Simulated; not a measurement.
# LuBi4O8Br2Dy, PBE: a self-consistent calculation at fixed positions

Program: an electronic-structure code (development build), plane waves with its own PAW datasets. The cell is a stack of two films. It was generated, and needn't be a real material.

## Input

Lengths are in Å, energies in eV and positions fractional. Keys for the starting density, mixing and convergence are left out.

```yaml
crystal:
  lattice:
    - [3.943284, -0.000243, -0.001492]
    - [0.000243, -3.941142, -0.000691]
    - [-0.007299, 0.00338, 19.280752]
  atoms:
    - { symbol: Lu, position: [0.846254, 0.040946, 0.296168] }
    - { symbol: Bi, position: [0.330678, 0.521544, 0.162099] }
    - { symbol: Bi, position: [0.350941, 0.53375, 0.425097] }
    - { symbol: O, position: [0.857288, 0.535009, 0.221799] }
    - { symbol: O, position: [0.343618, 0.033374, 0.222256] }
    - { symbol: O, position: [0.846117, 0.535948, 0.364157] }
    - { symbol: O, position: [0.337697, 0.039297, 0.364833] }
    - { symbol: Br, position: [0.840343, 0.03879, 0.055011] }
    - { symbol: Dy, position: [0.902374, 0.160242, 0.537478] }
    - { symbol: Br, position: [0.913817, 0.166626, 0.780603] }
    - { symbol: Bi, position: [0.401018, 0.625532, 0.892432] }
    - { symbol: Bi, position: [0.407921, 0.658783, 0.671738] }
    - { symbol: O, position: [0.911442, 0.662403, 0.948661] }
    - { symbol: O, position: [0.405283, 0.146906, 0.950737] }
    - { symbol: O, position: [0.916988, 0.659175, 0.607953] }
    - { symbol: O, position: [0.407426, 0.153676, 0.60776] }
kpoints:
  mp_grid: { grid: [5, 5, 1], shift: [0.0, 0.5, 0.5] }
magnetization:
  spin_polarized: false
scf:
  occupations: { method: fermi_dirac }
  lower_state_search: "off"
hamiltonian:
  pseudopotentials: { kind: paw }
  xc: pbe
basis:
  ecutwfc: 420
```

## Result

- Free energy: -85028.6249 eV per cell, -5314.2891 eV per atom (its zero depends on the PAW datasets)
- Energy extrapolated to zero smearing: -85028.1373 eV per cell
- Valence electrons: 167
- k-points at the start of the run: 13
- Spin: not polarised

Electrons near each atom are the smooth valence density's integral over a sphere (radii in Å: Lu 1.40, Bi 1.40, O 0.95, Br 1.40, Dy 1.40). The spheres may overlap, only waves up to 11 Å⁻¹ are summed, and the values aren't ionic charges.

| Atom | Electrons |
|---|---|
| Lu 1 | 22.81 |
| Bi 2 | 12.65 |
| Bi 3 | 12.79 |
| O 4 | 5.65 |
| O 5 | 5.65 |
| O 6 | 5.63 |
| O 7 | 5.64 |
| Br 8 | 5.86 |
| Dy 9 | 17.94 |
| Br 10 | 6.04 |
| Bi 11 | 12.70 |
| Bi 12 | 12.58 |
| O 13 | 5.46 |
| O 14 | 5.45 |
| O 15 | 5.63 |
| O 16 | 5.63 |

Long-wave Fourier components of the smooth valence density, as its integral over the cell times exp(-iG·r), in electrons:

| h k l | d, Å | Re | Im |
|---|---|---|---|
| 0 0 1 | 19.281 | -23.0 | -21.2 |
| 0 0 2 | 9.640 | -7.42 | 6.66 |
| 0 0 3 | 6.427 | 11.5 | 35.7 |
| 0 0 4 | 4.820 | -10.8 | 3.86 |
| 1 0 0 | 3.943 | 3.15 | 1.81 |
| 0 1 0 | 3.941 | 1.86 | -3.29 |
| 1 0 -1 | 3.864 | -21.6 | 2.45 |
| 1 0 1 | 3.863 | -2.20 | -19.3 |
| 0 1 -1 | 3.862 | 0.29 | 24.3 |
| 0 1 1 | 3.861 | -16.4 | 0.82 |
| 0 0 5 | 3.856 | -5.18 | 12.0 |
| 1 0 -2 | 3.651 | 4.80 | -3.57 |
| 1 0 2 | 3.649 | -2.70 | -5.06 |
| 0 1 -2 | 3.648 | -4.40 | -10.3 |

This state isn't known to be the ground state.
